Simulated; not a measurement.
# Br2O4U2, PBE: a self-consistent calculation at fixed positions

Program: an electronic-structure code (development build), plane waves with its own PAW datasets. The cell matches entry 2106379 of the Crystallography Open Database, at 1.019 times its volume per atom.

## Input

Lengths are in Å, energies in eV and positions fractional. Keys for the starting density, mixing and convergence are left out.

```yaml
crystal:
  lattice:
    - [4.131575, 0.0, 0.0]
    - [2.065788, -10.162911, 0.0]
    - [0.0, 0.0, -4.004791]
  atoms:
    - { symbol: Br, position: [0.18534, 0.62932, 0.75] }
    - { symbol: Br, position: [0.81466, 0.37068, 0.25] }
    - { symbol: O, position: [0.03554, 0.92892, 0.75] }
    - { symbol: O, position: [0.96446, 0.07108, 0.25] }
    - { symbol: U, position: [0.92182, 0.15636, 0.75] }
    - { symbol: U, position: [0.07818, 0.84364, 0.25] }
    - { symbol: O, position: [0.41922, 0.16156, 0.75] }
    - { symbol: O, position: [0.58078, 0.83844, 0.25] }
kpoints:
  mp_grid: { grid: [5, 2, 5], shift: [0.5, 0.0, 0.0] }
magnetization:
  spin_polarized: false
scf:
  occupations: { method: fermi_dirac }
  lower_state_search: "off"
hamiltonian:
  pseudopotentials: { kind: paw }
  xc: pbe
basis:
  ecutwfc: 420
```

## Result

- Free energy: -36028.4551 eV per cell, -4503.5569 eV per atom (its zero depends on the PAW datasets)
- Energy extrapolated to zero smearing: -36028.2245 eV per cell
- Valence electrons: 66
- k-points at the start of the run: 18
- Spin: not polarised

Electrons near each atom are the smooth valence density's integral over a sphere (radii in Å: Br 1.40, O 0.95, U 1.40). The spheres may overlap, only waves up to 11 Å⁻¹ are summed, and the values aren't ionic charges.

| Atom | Electrons |
|---|---|
| Br 1 | 6.07 |
| Br 2 | 6.07 |
| O 3 | 5.75 |
| O 4 | 5.75 |
| U 5 | 11.16 |
| U 6 | 11.16 |
| O 7 | 5.75 |
| O 8 | 5.75 |

Long-wave Fourier components of the smooth valence density, as the integral over the cell of the density times exp(-iG·r), in electrons:

| h k l | d, Å | Re | Im |
|---|---|---|---|
| 0 1 0 | 10.163 | 21.8 | 0.00 |
| 0 2 0 | 5.082 | -5.90 | 0.00 |
| 1 0 0 | 4.049 | 18.4 | 0.00 |
| 1 1 0 | 4.049 | 18.4 | 0.00 |
| 0 1 1 | 3.726 | 10.4 | 0.00 |
| 0 1 -1 | 3.726 | -10.4 | 0.00 |
| 1 2 0 | 3.527 | 1.65 | 0.00 |
| 1 -1 0 | 3.527 | 1.65 | 0.00 |
| 0 3 0 | 3.388 | -14.6 | 0.00 |
| 0 2 1 | 3.145 | 18.1 | 0.00 |
| 0 2 -1 | 3.145 | -18.1 | 0.00 |
| 1 -2 0 | 2.898 | 7.84 | 0.00 |
| 1 3 0 | 2.898 | 7.84 | 0.00 |
| 1 0 1 | 2.847 | 6.16 | 0.00 |

This state isn't known to be the ground state.
